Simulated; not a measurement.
# Bi4Pd6S4, r2SCAN: a self-consistent calculation at fixed positions

Program: an electronic-structure code (development build), plane waves with its own PAW datasets. The cell is a known structure type with other elements put in, at an estimated volume. It was generated, and needn't be a real material.

## Input

Lengths are in Å, energies in eV and positions fractional. Keys for the starting density, mixing and convergence are left out.

```yaml
crystal:
  lattice:
    - [-4.173461, 4.173461, 4.173461]
    - [4.173461, -4.173461, 4.173461]
    - [4.173461, 4.173461, -4.173461]
  atoms:
    - { symbol: Bi, position: [0.5, 0.0, 0.4864] }
    - { symbol: Bi, position: [0.0136, 0.0136, 0.0136] }
    - { symbol: Bi, position: [0.0, 0.4864, 0.5] }
    - { symbol: Bi, position: [0.4864, 0.5, 0.0] }
    - { symbol: Pd, position: [0.25, 0.5367, 0.2867] }
    - { symbol: Pd, position: [0.75, 0.9633, 0.2133] }
    - { symbol: Pd, position: [0.2867, 0.25, 0.5367] }
    - { symbol: Pd, position: [0.2133, 0.75, 0.9633] }
    - { symbol: Pd, position: [0.5367, 0.2867, 0.25] }
    - { symbol: Pd, position: [0.9633, 0.2133, 0.75] }
    - { symbol: S, position: [0.9484, 0.5, 0.0] }
    - { symbol: S, position: [0.0, 0.9484, 0.5] }
    - { symbol: S, position: [0.5516, 0.5516, 0.5516] }
    - { symbol: S, position: [0.5, 0.0, 0.9484] }
kpoints:
  mp_grid: { grid: [3, 3, 3], shift: [0.0, 0.0, 0.0] }
magnetization:
  spin_polarized: false
scf:
  occupations: { method: gaussian, width: 0.032 }
  lower_state_search: "off"
hamiltonian:
  pseudopotentials: { kind: paw }
  xc: r2scan
basis:
  ecutwfc: 500
```

## Result

- Free energy: -95187.3090 eV per cell, -6799.0935 eV per atom (its zero depends on the PAW datasets)
- Energy extrapolated to zero smearing: -95187.3065 eV per cell
- Valence electrons: 192
- k-points at the start of the run: 4
- Spin: not polarised

Electrons near each atom are the smooth valence density's integral over a sphere (radii in Å: Bi 1.40, Pd 1.40, S 1.32). The spheres may overlap, only waves up to 11 Å⁻¹ are summed, and the values aren't ionic charges.

| Atom | Electrons |
|---|---|
| Bi 1 | 12.78 |
| Bi 2 | 12.78 |
| Bi 3 | 12.78 |
| Bi 4 | 12.78 |
| Pd 5 | 17.52 |
| Pd 6 | 17.52 |
| Pd 7 | 17.52 |
| Pd 8 | 17.52 |
| Pd 9 | 17.52 |
| Pd 10 | 17.52 |
| S 11 | 5.50 |
| S 12 | 5.50 |
| S 13 | 5.50 |
| S 14 | 5.50 |

Long-wave Fourier components of the smooth valence density, as its integral over the cell times exp(-iG·r), in electrons:

| h k l | d, Å | Re | Im |
|---|---|---|---|
| 0 0 1 | 5.902 | 0.00 | -22.7 |
| 0 1 0 | 5.902 | 0.00 | -22.7 |
| 0 1 -1 | 5.902 | 0.00 | 22.7 |
| 1 0 0 | 5.902 | 0.00 | -22.7 |
| 1 0 -1 | 5.902 | 0.00 | -22.7 |
| 1 -1 0 | 5.902 | 0.00 | 22.7 |
| 1 1 -1 | 4.173 | 1.13 | 0.00 |
| 1 -1 1 | 4.173 | 1.13 | 0.00 |
| 1 -1 -1 | 4.173 | 1.13 | 0.00 |
| 0 1 1 | 3.408 | 10.6 | 27.3 |
| 0 1 -2 | 3.408 | 10.6 | 27.3 |
| 1 0 1 | 3.408 | 10.6 | 27.3 |
| 1 0 -2 | 3.408 | -10.6 | -27.3 |
| 1 -2 0 | 3.408 | 10.6 | 27.3 |

This state isn't known to be the ground state.
